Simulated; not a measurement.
# Sr6N3Br3, a composed functional: a self-consistent calculation at fixed positions

Program: an electronic-structure code (development build), plane waves with its own PAW datasets. The cell is a slab in vacuum. It was generated, and needn't be a real material.

## Input

Lengths are in Å, energies in eV and positions fractional. Keys for the starting density, mixing and convergence are left out.

```yaml
crystal:
  lattice:
    - [7.845832, 0.0, 0.0]
    - [-0.997095, -3.874428, 0.0]
    - [0.0, 0.0, 26.62705483]
  atoms:
    - { symbol: Sr, position: [0.658009, 0.279381, 0.35453182] }
    - { symbol: Sr, position: [0.61342, 0.892964, 0.47122007] }
    - { symbol: Sr, position: [0.492287, 0.196978, 0.60435679] }
    - { symbol: Sr, position: [0.281976, 0.227294, 0.41105712] }
    - { symbol: Sr, position: [0.160991, 0.634241, 0.55307517] }
    - { symbol: Sr, position: [0.106613, 0.078185, 0.68077581] }
    - { symbol: "N", position: [0.443585, 0.791135, 0.3754022] }
    - { symbol: "N", position: [0.415962, 0.260552, 0.50389689] }
    - { symbol: "N", position: [0.341991, 0.694315, 0.63644174] }
    - { symbol: Br, position: [0.011548, 0.073648, 0.31922419] }
    - { symbol: Br, position: [0.961174, 0.594363, 0.44757295] }
    - { symbol: Br, position: [0.871204, 0.991798, 0.5717721] }
kpoints:
  mp_grid: { grid: [3, 5, 1], shift: [0.0, 0.5, 0.0] }
magnetization:
  spin_polarized: false
scf:
  occupations: { method: fermi_dirac, width: 0.0308 }
  lower_state_search: "off"
hamiltonian:
  pseudopotentials: { kind: paw }
  xc: { exchange: { slater: 0.75, rpbe: 0.25 }, correlation: pbesol }
efield:
  axis: 3
  dipole_correction: true
basis:
  ecutwfc: 420
```

## Result

- Free energy: -29887.1069 eV per cell, -2490.5922 eV per atom (its zero depends on the PAW datasets)
- Energy extrapolated to zero smearing: -29887.0906 eV per cell
- Valence electrons: 96
- k-points at the start of the run: 8
- Spin: not polarised

Electrons near each atom are the smooth valence density's integral over a sphere (radii in Å: Sr 1.40, N 1.02, Br 1.40). The spheres may overlap, only waves up to 11 Å⁻¹ are summed, and the values aren't ionic charges.

| Atom | Electrons |
|---|---|
| Sr 1 | 8.10 |
| Sr 2 | 8.07 |
| Sr 3 | 8.20 |
| Sr 4 | 8.12 |
| Sr 5 | 8.06 |
| Sr 6 | 7.95 |
| N 7 | 4.57 |
| N 8 | 4.49 |
| N 9 | 4.56 |
| Br 10 | 6.01 |
| Br 11 | 6.05 |
| Br 12 | 6.08 |

Long-wave Fourier components of the smooth valence density, as its integral over the cell times exp(-iG·r), in electrons:

| h k l | d, Å | Re | Im |
|---|---|---|---|
| 0 0 1 | 26.627 | -72.9 | -1.84 |
| 0 0 2 | 13.313 | 23.8 | 2.58 |
| 0 0 3 | 8.876 | 12.7 | -1.35 |
| 1 0 0 | 7.598 | -5.36 | -11.7 |
| 1 0 1 | 7.307 | 17.1 | 11.0 |
| 1 0 -1 | 7.307 | -1.92 | 4.84 |
| 0 0 4 | 6.657 | -18.2 | -1.12 |
| 1 0 2 | 6.599 | -18.4 | -4.60 |
| 1 0 -2 | 6.599 | 0.60 | 3.94 |
| 1 0 3 | 5.772 | 2.85 | -1.40 |
| 1 0 -3 | 5.772 | 1.23 | -7.98 |
| 0 0 5 | 5.325 | 5.45 | 2.59 |
| 1 0 4 | 5.007 | 15.3 | 3.12 |
| 1 0 -4 | 5.007 | 2.11 | 6.62 |

This state isn't known to be the ground state.
